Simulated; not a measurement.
# Cu2La2Se2O2, HSE06: a self-consistent calculation at fixed positions

Program: an electronic-structure code (development build), plane waves with its own PAW datasets. The cell is strained, with displaced atoms. It was generated, and needn't be a real material.

## Input

Lengths are in Å, energies in eV and positions fractional. Keys for the starting density, mixing and convergence are left out.

```yaml
crystal:
  lattice:
    - [3.995347, 0.029566, -0.024039]
    - [0.029566, 4.041132, -0.044941]
    - [-0.051998, -0.09721, 8.683216]
  atoms:
    - { symbol: Cu, position: [0.191106, 0.779893, 0.480277] }
    - { symbol: Cu, position: [0.764683, 0.245189, 0.487192] }
    - { symbol: La, position: [0.229505, 0.263073, 0.126611] }
    - { symbol: La, position: [0.698752, 0.741103, 0.849571] }
    - { symbol: Se, position: [0.303323, 0.303297, 0.668782] }
    - { symbol: Se, position: [0.774986, 0.754023, 0.323395] }
    - { symbol: O, position: [0.208529, 0.778383, 0.999682] }
    - { symbol: O, position: [0.745184, 0.250751, 0.988474] }
kpoints:
  mp_grid: { grid: [3, 3, 1], shift: [0, 0, 0] }
magnetization:
  spin_polarized: false
scf:
  occupations: { method: methfessel_paxton, width: 0.1845 }
hamiltonian:
  pseudopotentials: { kind: paw }
  xc: hse06
basis:
  ecutwfc: 420
```

## Result

The hybrid ran on the mesh above. Its free energy and density were then corrected to a 5×5×2 mesh, by adding the change that a PBE run showed between the two meshes.

- Free energy: -37844.3567 eV per cell, -4730.5446 eV per atom (its zero depends on the PAW datasets)
- Valence electrons: 104
- k-points at the start of the run: 5
- Spin: not polarised

Electrons near each atom are the smooth valence density's integral over a sphere (radii in Å: Cu 1.40, La 1.40, Se 1.40, O 0.95). The spheres may overlap, only waves up to 11 Å⁻¹ are summed, and the values aren't ionic charges.

| Atom | Electrons |
|---|---|
| Cu 1 | 18.74 |
| Cu 2 | 18.61 |
| La 3 | 8.35 |
| La 4 | 8.28 |
| Se 5 | 15.22 |
| Se 6 | 15.36 |
| O 7 | 5.79 |
| O 8 | 5.79 |

Long-wave Fourier components of the smooth valence density, as its integral over the cell times exp(-iG·r), in electrons:

| h k l | d, Å | Re | Im |
|---|---|---|---|
| 0 0 1 | 8.681 | -26.7 | -2.73 |
| 0 0 2 | 4.341 | 26.2 | 6.47 |
| 0 1 0 | 4.040 | -0.29 | 0.33 |
| 1 0 0 | 3.995 | 5.25 | 1.50 |
| 0 1 -1 | 3.694 | -15.1 | 4.03 |
| 1 0 -1 | 3.645 | -17.5 | 6.56 |
| 0 1 1 | 3.632 | 12.8 | -4.25 |
| 1 0 1 | 3.613 | 6.75 | -9.31 |
| 0 1 -2 | 2.991 | 31.5 | -7.04 |
| 1 0 -2 | 2.957 | 33.0 | -5.09 |
| 0 1 2 | 2.925 | -19.6 | 1.25 |
| 1 0 2 | 2.922 | -15.3 | 3.30 |
| 0 0 3 | 2.894 | -3.78 | -7.62 |
| 1 1 0 | 2.861 | 11.5 | 9.19 |

This state isn't known to be the ground state.
